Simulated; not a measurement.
# I4Sc2Rb2, LDA: a self-consistent calculation at fixed positions

Program: an electronic-structure code (development build), plane waves with its own PAW datasets. The cell is a known structure type with other elements put in, then strained and with its atoms displaced. It was generated, and needn't be a real material.

## Input

Lengths are in Å, energies in eV and positions fractional. Keys for the starting density, mixing and convergence are left out.

```yaml
crystal:
  lattice:
    - [4.022033, 0.014939, -0.002657]
    - [-1.998079, 3.480367, -0.006405]
    - [-0.01045, -0.035121, 15.567535]
  atoms:
    - { symbol: I, position: [0.317149, 0.648333, 0.079712] }
    - { symbol: I, position: [0.675322, 0.323269, 0.582839] }
    - { symbol: I, position: [0.333272, 0.628855, 0.412905] }
    - { symbol: I, position: [0.657265, 0.281805, 0.909628] }
    - { symbol: Sc, position: [0.021065, 0.038687, 0.010875] }
    - { symbol: Sc, position: [0.99177, 0.980149, 0.491679] }
    - { symbol: Rb, position: [0.68582, 0.320306, 0.248981] }
    - { symbol: Rb, position: [0.309007, 0.655766, 0.747193] }
kpoints:
  mp_grid: { grid: [5, 5, 2], shift: [0.0, 0.5, 0.5] }
magnetization:
  spin_polarized: false
scf:
  occupations: { method: gaussian, width: 0.101 }
  lower_state_search: "off"
hamiltonian:
  pseudopotentials: { kind: paw }
  xc: lda
basis:
  ecutwfc: 420
```

## Result

- Free energy: -39947.2442 eV per cell, -4993.4055 eV per atom (its zero depends on the PAW datasets)
- Energy extrapolated to zero smearing: -39947.2388 eV per cell
- Valence electrons: 108
- k-points at the start of the run: 25
- Spin: not polarised

Electrons near each atom are the smooth valence density's integral over a sphere (radii in Å: I 1.40, Sc 1.40, Rb 1.40). The spheres may overlap, only waves up to 11 Å⁻¹ are summed, and the values aren't ionic charges.

| Atom | Electrons |
|---|---|
| I 1 | 15.45 |
| I 2 | 15.33 |
| I 3 | 15.39 |
| I 4 | 15.30 |
| Sc 5 | 10.25 |
| Sc 6 | 10.14 |
| Rb 7 | 7.51 |
| Rb 8 | 7.51 |

Long-wave Fourier components of the smooth valence density, as its integral over the cell times exp(-iG·r), in electrons:

| h k l | d, Å | Re | Im |
|---|---|---|---|
| 0 0 1 | 15.567 | -0.13 | -0.73 |
| 0 0 2 | 7.784 | 34.2 | 0.70 |
| 0 0 3 | 5.189 | 0.12 | -3.24 |
| 0 0 4 | 3.892 | -0.35 | -2.42 |
| 1 0 0 | 3.495 | -11.1 | -1.22 |
| 0 1 0 | 3.488 | -12.6 | -5.25 |
| 1 -1 0 | 3.473 | -15.3 | 4.34 |
| 1 0 -1 | 3.413 | 11.1 | -1.20 |
| 1 0 1 | 3.408 | -11.2 | -4.18 |
| 0 1 -1 | 3.407 | -8.04 | -4.37 |
| 0 1 1 | 3.400 | 14.1 | -0.30 |
| 1 -1 1 | 3.391 | 8.52 | -2.05 |
| 1 -1 -1 | 3.389 | -14.5 | 5.54 |
| 1 0 -2 | 3.193 | 7.17 | 0.94 |

This state isn't known to be the ground state.
